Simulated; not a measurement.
# Ca4Cd2As4, PBE: a self-consistent calculation at fixed positions

Program: an electronic-structure code (development build), plane waves with its own PAW datasets. The cell is a known structure type with other elements put in, then strained and with its atoms displaced. It was generated, and needn't be a real material.

## Input

Lengths are in Å, energies in eV and positions fractional. Keys for the starting density, mixing and convergence are left out.

```yaml
crystal:
  lattice:
    - [4.25167, 0.013621, -0.013599]
    - [2.099941, -8.089399, -0.007626]
    - [0.023212, -0.000742, -7.193105]
  atoms:
    - { symbol: Ca, position: [0.427096, 0.375491, 0.358148] }
    - { symbol: Ca, position: [0.723492, 0.59377, 0.920175] }
    - { symbol: Ca, position: [0.477435, 0.063822, 0.717226] }
    - { symbol: Ca, position: [0.498012, 0.947049, 0.170693] }
    - { symbol: Cd, position: [0.106511, 0.785868, 0.547756] }
    - { symbol: Cd, position: [0.905575, 0.181482, 0.113372] }
    - { symbol: As, position: [0.073678, 0.884069, 0.957338] }
    - { symbol: As, position: [0.963547, 0.098291, 0.399752] }
    - { symbol: As, position: [0.327457, 0.31997, 0.019231] }
    - { symbol: As, position: [0.584226, 0.690369, 0.483475] }
kpoints:
  mp_grid: { grid: [5, 3, 3], shift: [0.5, 0.0, 0.0] }
magnetization:
  spin_polarized: false
scf:
  occupations: { method: fermi_dirac, width: 0.0397 }
  lower_state_search: "off"
hamiltonian:
  pseudopotentials: { kind: paw }
  xc: pbe
basis:
  ecutwfc: 420
```

## Result

- Free energy: -43203.9375 eV per cell, -4320.3938 eV per atom (its zero depends on the PAW datasets)
- Energy extrapolated to zero smearing: -43203.9375 eV per cell
- Valence electrons: 140
- k-points at the start of the run: 23
- Spin: not polarised

Electrons near each atom are the smooth valence density's integral over a sphere (radii in Å: Ca 1.40, Cd 1.40, As 1.40). The spheres may overlap, only waves up to 11 Å⁻¹ are summed, and the values aren't ionic charges.

| Atom | Electrons |
|---|---|
| Ca 1 | 8.59 |
| Ca 2 | 8.34 |
| Ca 3 | 8.43 |
| Ca 4 | 8.75 |
| Cd 5 | 19.28 |
| Cd 6 | 19.39 |
| As 7 | 14.25 |
| As 8 | 14.54 |
| As 9 | 14.37 |
| As 10 | 14.71 |

Long-wave Fourier components of the smooth valence density, as its integral over the cell times exp(-iG·r), in electrons:

| h k l | d, Å | Re | Im |
|---|---|---|---|
| 0 1 0 | 8.096 | 25.9 | 0.93 |
| 0 0 1 | 7.193 | 3.00 | -16.0 |
| 0 1 1 | 5.378 | -21.7 | -32.6 |
| 0 1 -1 | 5.377 | 25.2 | -23.8 |
| 1 0 0 | 4.119 | 10.7 | -5.51 |
| 1 1 0 | 4.106 | 25.7 | -2.30 |
| 0 2 0 | 4.048 | -22.6 | -3.48 |
| 0 0 2 | 3.596 | 42.4 | -3.33 |
| 1 0 1 | 3.584 | 10.3 | -3.41 |
| 1 1 1 | 3.575 | -16.8 | -9.31 |
| 1 0 -1 | 3.565 | -1.59 | 3.20 |
| 1 1 -1 | 3.556 | -2.55 | 12.2 |
| 0 2 1 | 3.528 | 5.79 | 17.9 |
| 0 2 -1 | 3.527 | 10.9 | 11.3 |

This state isn't known to be the ground state.
